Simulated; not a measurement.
# Ba2Zn2P2F2, a composed functional: a self-consistent calculation at fixed positions

Program: an electronic-structure code (development build), plane waves with its own PAW datasets. The cell is strained, with displaced atoms. It was generated, and needn't be a real material.

## Input

Lengths are in Å, energies in eV and positions fractional. Keys for the starting density, mixing and convergence are left out.

```yaml
crystal:
  lattice:
    - [4.220657, 0.010158, -0.002747]
    - [0.010158, 4.183816, 0.011354]
    - [-0.006251, 0.025834, 9.339651]
  atoms:
    - { symbol: Ba, position: [0.292755, 0.254299, 0.329838] }
    - { symbol: Ba, position: [0.746654, 0.725746, 0.67439] }
    - { symbol: Zn, position: [0.251227, 0.790535, 0.981891] }
    - { symbol: Zn, position: [0.771095, 0.243276, 0.985069] }
    - { symbol: P, position: [0.747674, 0.734934, 0.149613] }
    - { symbol: P, position: [0.286925, 0.273302, 0.829826] }
    - { symbol: F, position: [0.258283, 0.685771, 0.4935] }
    - { symbol: F, position: [0.789268, 0.293313, 0.50533] }
kpoints:
  mp_grid: { grid: [4, 4, 2], shift: [0.5, 0.5, 0.0] }
magnetization:
  spin_polarized: false
scf:
  occupations: { method: fermi_dirac }
  lower_state_search: "off"
hamiltonian:
  pseudopotentials: { kind: paw }
  xc: { exchange: { slater: 0.23, pbe: 0.77 }, correlation: pbesol }
basis:
  ecutwfc: 420
```

## Result

- Free energy: -21526.6857 eV per cell, -2690.8357 eV per atom (its zero depends on the PAW datasets)
- Energy extrapolated to zero smearing: -21526.6856 eV per cell
- Valence electrons: 68
- k-points at the start of the run: 16
- Spin: not polarised

Electrons near each atom are the smooth valence density's integral over a sphere (radii in Å: Ba 1.40, Zn 1.40, P 1.39, F 0.96). The spheres may overlap, only waves up to 11 Å⁻¹ are summed, and the values aren't ionic charges.

| Atom | Electrons |
|---|---|
| Ba 1 | 7.39 |
| Ba 2 | 7.39 |
| Zn 3 | 11.25 |
| Zn 4 | 11.25 |
| P 5 | 4.42 |
| P 6 | 4.53 |
| F 7 | 6.70 |
| F 8 | 6.70 |

Long-wave Fourier components of the smooth valence density, as its integral over the cell times exp(-iG·r), in electrons:

| h k l | d, Å | Re | Im |
|---|---|---|---|
| 0 0 1 | 9.339 | 5.74 | 2.74 |
| 0 0 2 | 4.670 | 22.9 | 4.03 |
| 1 0 0 | 4.221 | 0.08 | 0.02 |
| 0 1 0 | 4.184 | -3.02 | -0.62 |
| 1 0 -1 | 3.848 | 4.59 | -0.21 |
| 1 0 1 | 3.844 | -3.93 | 1.20 |
| 0 1 1 | 3.826 | 3.10 | 0.06 |
| 0 1 -1 | 3.810 | 10.6 | 0.76 |
| 1 0 -2 | 3.133 | -7.75 | 1.09 |
| 1 0 2 | 3.129 | 13.7 | -0.99 |
| 0 1 2 | 3.125 | 7.81 | 0.51 |
| 0 0 3 | 3.113 | 8.60 | 4.09 |
| 0 1 -2 | 3.108 | -9.13 | -1.05 |
| 1 1 0 | 2.978 | 16.4 | -2.89 |

This state isn't known to be the ground state.
